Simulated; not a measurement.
# Y2I6Sn, a composed functional: a self-consistent calculation at fixed positions

Program: an electronic-structure code (development build), plane waves with its own PAW datasets. The cell is a crystal's, with a point defect. It was generated, and needn't be a real material.

## Input

Lengths are in Å, energies in eV and positions fractional. Keys for the starting density, mixing and convergence are left out.

```yaml
crystal:
  lattice:
    - [3.76612, 6.535725, -0.03858]
    - [-3.757575, 6.530791, -0.026713]
    - [-0.010869, -0.034525, 6.837575]
  atoms:
    - { symbol: "Y", position: [0.023241, 0.961974, 0.993472] }
    - { symbol: "Y", position: [0.984003, 0.982741, 0.489784] }
    - { symbol: I, position: [0.335863, 0.694866, 0.220916] }
    - { symbol: I, position: [0.299702, 0.051266, 0.738077] }
    - { symbol: I, position: [0.966483, 0.314865, 0.229365] }
    - { symbol: I, position: [0.702901, 0.316456, 0.724273] }
    - { symbol: I, position: [0.677799, 0.97956, 0.263856] }
    - { symbol: I, position: [0.001224, 0.717245, 0.765753] }
    - { symbol: Sn, position: [0.688448, 0.685083, 0.999637] }
kpoints:
  mp_grid: { grid: [3, 3, 3], shift: [0.5, 0.5, 0.0] }
magnetization:
  spin_polarized: false
scf:
  occupations: { method: gaussian, width: 0.1199 }
  lower_state_search: "off"
hamiltonian:
  pseudopotentials: { kind: paw }
  xc: { exchange: r2scan, correlation: pbe }
basis:
  ecutwfc: 500
```

## Result

- Free energy: -58929.2568 eV per cell, -6547.6952 eV per atom (its zero depends on the PAW datasets)
- Energy extrapolated to zero smearing: -58929.2461 eV per cell
- Valence electrons: 138
- k-points at the start of the run: 14
- Spin: not polarised

Electrons near each atom are the smooth valence density's integral over a sphere (radii in Å: Y 1.40, I 1.40, Sn 1.40). The spheres may overlap, only waves up to 11 Å⁻¹ are summed, and the values aren't ionic charges.

| Atom | Electrons |
|---|---|
| Y 1 | 9.25 |
| Y 2 | 9.08 |
| I 3 | 15.24 |
| I 4 | 15.14 |
| I 5 | 15.21 |
| I 6 | 15.20 |
| I 7 | 15.23 |
| I 8 | 15.41 |
| Sn 9 | 12.09 |

Long-wave Fourier components of the smooth valence density, as its integral over the cell times exp(-iG·r), in electrons:

| h k l | d, Å | Re | Im |
|---|---|---|---|
| 0 0 1 | 6.837 | 13.5 | 0.05 |
| 1 1 0 | 6.533 | 16.0 | -10.3 |
| 1 0 0 | 6.524 | 19.8 | 14.4 |
| 0 1 0 | 6.516 | 21.9 | 12.5 |
| 1 1 -1 | 4.747 | -1.43 | -8.70 |
| 1 0 -1 | 4.738 | -4.50 | -0.70 |
| 0 1 -1 | 4.723 | -12.6 | 14.1 |
| 0 1 1 | 4.712 | -2.21 | 16.0 |
| 1 0 1 | 4.702 | 2.89 | 8.83 |
| 1 1 1 | 4.700 | -11.4 | -9.90 |
| 2 1 0 | 3.771 | -3.48 | 0.21 |
| 1 2 0 | 3.767 | -24.9 | 6.69 |
| 1 -1 0 | 3.762 | -7.42 | -3.94 |
| 0 0 2 | 3.419 | -44.5 | -6.71 |

This state isn't known to be the ground state.
